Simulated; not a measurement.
# O7SrAl2B2, r2SCAN: a self-consistent calculation at fixed positions

Program: an electronic-structure code (development build), plane waves with its own PAW datasets. The cell is a known structure type with other elements put in, at an estimated volume, with no exact symmetry. It was generated, and needn't be a real material.

## Input

Lengths are in Å, energies in eV and positions fractional. Keys for the starting density, mixing and convergence are left out.

```yaml
crystal:
  lattice:
    - [2.4628736, 4.23848259, -0.00908812]
    - [-2.44023526, 4.22541225, -0.01078942]
    - [-0.00477807, -2.83996723, 7.95689664]
  atoms:
    - { symbol: O, position: [0.515315, 0.497123, 0.495386] }
    - { symbol: O, position: [0.28529, 0.947185, 0.788603] }
    - { symbol: O, position: [0.501845, 0.290204, 0.784952] }
    - { symbol: O, position: [0.943974, 0.520808, 0.80846] }
    - { symbol: O, position: [0.519647, 0.999509, 0.197313] }
    - { symbol: O, position: [0.055031, 0.642238, 0.186598] }
    - { symbol: O, position: [0.657779, 0.517557, 0.214271] }
    - { symbol: Sr, position: [0.016326, 0.006302, 0.007574] }
    - { symbol: Al, position: [0.589773, 0.557389, 0.69961] }
    - { symbol: Al, position: [0.445209, 0.406438, 0.287795] }
    - { symbol: B, position: [0.767727, 0.703614, 0.214163] }
    - { symbol: B, position: [0.269256, 0.238873, 0.790984] }
kpoints:
  mp_grid: { grid: [4, 4, 3], shift: [0.0, 0.5, 0.5] }
magnetization:
  spin_polarized: false
scf:
  occupations: { method: fermi_dirac }
  lower_state_search: "off"
hamiltonian:
  pseudopotentials: { kind: paw }
  xc: r2scan
basis:
  ecutwfc: 500
```

## Result

- Free energy: -8946.2611 eV per cell, -745.5218 eV per atom (its zero depends on the PAW datasets)
- Energy extrapolated to zero smearing: -8946.2611 eV per cell
- Valence electrons: 64
- k-points at the start of the run: 24
- Spin: not polarised

Electrons near each atom are the smooth valence density's integral over a sphere (radii in Å: O 0.95, Sr 1.40, Al 1.40, B 1.15). The spheres may overlap, only waves up to 11 Å⁻¹ are summed, and the values aren't ionic charges.

| Atom | Electrons |
|---|---|
| O 1 | 5.95 |
| O 2 | 5.96 |
| O 3 | 5.99 |
| O 4 | 5.93 |
| O 5 | 6.00 |
| O 6 | 6.00 |
| O 7 | 6.12 |
| Sr 8 | 8.02 |
| Al 9 | 4.62 |
| Al 10 | 4.80 |
| B 11 | 5.96 |
| B 12 | 5.16 |

Long-wave Fourier components of the smooth valence density, as its integral over the cell times exp(-iG·r), in electrons:

| h k l | d, Å | Re | Im |
|---|---|---|---|
| 0 0 1 | 7.950 | 12.8 | -0.39 |
| 1 0 0 | 4.185 | -5.70 | 0.13 |
| 1 1 -1 | 4.170 | -6.59 | -0.76 |
| 0 1 0 | 4.165 | -6.18 | 1.44 |
| 1 0 -1 | 4.008 | 3.12 | -2.55 |
| 0 1 -1 | 3.993 | 1.02 | -1.09 |
| 1 1 0 | 3.982 | 1.63 | -1.88 |
| 0 0 2 | 3.975 | -18.9 | -1.37 |
| 1 0 1 | 3.459 | 18.8 | 0.01 |
| 1 1 -2 | 3.459 | 14.9 | -0.42 |
| 0 1 1 | 3.447 | 17.6 | 3.08 |
| 1 0 -2 | 3.177 | 2.49 | -0.70 |
| 0 1 -2 | 3.171 | -0.73 | -0.13 |
| 1 1 1 | 3.158 | -1.58 | 0.90 |

This state isn't known to be the ground state.
